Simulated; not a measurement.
# Mg2Si, PBE0: a self-consistent calculation at fixed positions

Program: an electronic-structure code (development build), plane waves with its own PAW datasets. The cell matches entry 1537740 of the Crystallography Open Database, at 0.989 times its volume per atom.

## Input

Lengths are in Å, energies in eV and positions fractional. Keys for the starting density, mixing and convergence are left out.

```yaml
crystal:
  lattice:
    - [0.0, 3.163595, 3.163595]
    - [3.163595, 0.0, 3.163595]
    - [3.163595, 3.163595, 0.0]
  atoms:
    - { symbol: Mg, position: [0.25, 0.25, 0.25] }
    - { symbol: Mg, position: [0.75, 0.75, 0.75] }
    - { symbol: Si, position: [0.0, 0.0, 0.0] }
kpoints:
  mp_grid: { grid: [3, 3, 3], shift: [0, 0, 0] }
magnetization:
  spin_polarized: false
scf:
  occupations: { method: fermi_dirac, width: 0.0161 }
hamiltonian:
  pseudopotentials: { kind: paw }
  xc: pbe0
basis:
  ecutwfc: 420
```

## Result

The hybrid ran on the mesh above. Its free energy and density were then corrected to a 5×5×5 mesh, by adding the change that a PBE run showed between the two meshes.

- Free energy: -4485.4716 eV per cell, -1495.1572 eV per atom (its zero depends on the PAW datasets)
- Valence electrons: 24
- k-points at the start of the run: 4
- Spin: not polarised

Electrons near each atom are the smooth valence density's integral over a sphere (radii in Å: Mg 1.40, Si 1.40). The spheres may overlap, only waves up to 11 Å⁻¹ are summed, and the values aren't ionic charges.

| Atom | Electrons |
|---|---|
| Mg 1 | 8.97 |
| Mg 2 | 8.97 |
| Si 3 | 3.39 |

Long-wave Fourier components of the smooth valence density, as its integral over the cell times exp(-iG·r), in electrons:

| h k l | d, Å | Re | Im |
|---|---|---|---|
| 0 0 1 | 3.653 | 1.82 | 0.00 |
| 0 1 0 | 3.653 | 1.82 | 0.00 |
| 1 0 0 | 3.653 | 1.82 | 0.00 |
| 1 1 1 | 3.653 | 1.82 | 0.00 |
| 0 1 1 | 3.164 | -13.1 | 0.00 |
| 1 0 1 | 3.164 | -13.1 | 0.00 |
| 1 1 0 | 3.164 | -13.1 | 0.00 |
| 1 1 2 | 2.237 | 12.4 | 0.00 |
| 1 2 1 | 2.237 | 12.4 | 0.00 |
| 1 -1 0 | 2.237 | 12.4 | 0.00 |
| 2 1 1 | 2.237 | 12.4 | 0.00 |
| 0 1 -1 | 2.237 | 12.4 | 0.00 |
| 1 0 -1 | 2.237 | 12.4 | 0.00 |
| 1 2 0 | 1.908 | -0.16 | 0.00 |

This state isn't known to be the ground state.
